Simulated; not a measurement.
# KIn3Ga2S7Te, PBE: a self-consistent calculation at fixed positions

Program: an electronic-structure code (development build), plane waves with its own PAW datasets. The cell is a crystal's, with a point defect. It was generated, and needn't be a real material.

## Input

Lengths are in Å, energies in eV and positions fractional. Keys for the starting density, mixing and convergence are left out.

```yaml
crystal:
  lattice:
    - [4.077801, 6.885574, -0.054494]
    - [-3.947847, 6.810545, -0.039621]
    - [-0.011977, -0.043758, 6.483363]
  atoms:
    - { symbol: K, position: [0.999281, 0.996639, 0.499832] }
    - { symbol: In, position: [0.506596, 0.49295, 0.998293] }
    - { symbol: In, position: [0.99195, 0.499956, 0.998456] }
    - { symbol: In, position: [0.501253, 0.001113, 0.996539] }
    - { symbol: Ga, position: [0.664574, 0.664374, 0.59569] }
    - { symbol: Ga, position: [0.336649, 0.331222, 0.404018] }
    - { symbol: S, position: [0.664528, 0.668919, 0.241998] }
    - { symbol: S, position: [0.335762, 0.330705, 0.763077] }
    - { symbol: S, position: [0.810301, 0.360965, 0.760798] }
    - { symbol: S, position: [0.816217, 0.814769, 0.7632] }
    - { symbol: S, position: [0.359502, 0.82591, 0.762433] }
    - { symbol: S, position: [0.173034, 0.645173, 0.235136] }
    - { symbol: S, position: [0.645306, 0.177848, 0.236984] }
    - { symbol: Te, position: [0.170006, 0.184623, 0.238869] }
kpoints:
  mp_grid: { grid: [3, 3, 3], shift: [0.0, 0.5, 0.5] }
magnetization:
  spin_polarized: false
scf:
  occupations: { method: fermi_dirac }
  lower_state_search: "off"
hamiltonian:
  pseudopotentials: { kind: paw }
  xc: pbe
basis:
  ecutwfc: 420
```

## Result

- Free energy: -39200.3196 eV per cell, -2800.0228 eV per atom (its zero depends on the PAW datasets)
- Energy extrapolated to zero smearing: -39200.3196 eV per cell
- Valence electrons: 132
- k-points at the start of the run: 14
- Spin: not polarised

Electrons near each atom are the smooth valence density's integral over a sphere (radii in Å: K 1.40, In 1.40, Ga 1.40, S 1.32, Te 1.40). The spheres may overlap, only waves up to 11 Å⁻¹ are summed, and the values aren't ionic charges.

| Atom | Electrons |
|---|---|
| K 1 | 7.91 |
| In 2 | 11.28 |
| In 3 | 11.37 |
| In 4 | 11.35 |
| Ga 5 | 12.18 |
| Ga 6 | 12.22 |
| S 7 | 5.32 |
| S 8 | 5.31 |
| S 9 | 5.32 |
| S 10 | 5.31 |
| S 11 | 5.28 |
| S 12 | 5.26 |
| S 13 | 5.28 |
| Te 14 | 14.34 |

Long-wave Fourier components of the smooth valence density, as its integral over the cell times exp(-iG·r), in electrons:

| h k l | d, Å | Re | Im |
|---|---|---|---|
| 1 0 0 | 6.981 | -14.3 | -6.23 |
| 0 1 0 | 6.867 | -14.6 | -8.76 |
| 1 1 0 | 6.847 | -23.4 | -7.67 |
| 0 0 1 | 6.483 | 10.3 | -8.50 |
| 1 0 -1 | 4.774 | 11.7 | 5.32 |
| 1 1 -1 | 4.740 | -14.5 | -5.31 |
| 1 0 1 | 4.727 | -26.7 | -4.73 |
| 0 1 -1 | 4.723 | 11.8 | 2.37 |
| 0 1 1 | 4.705 | -27.3 | -4.49 |
| 1 1 1 | 4.676 | -2.81 | 4.05 |
| 1 -1 0 | 4.012 | 25.6 | -1.21 |
| 2 1 0 | 4.000 | 10.4 | 1.08 |
| 1 2 0 | 3.936 | 10.5 | 2.21 |
| 2 0 0 | 3.490 | 4.93 | -6.78 |

This state isn't known to be the ground state.
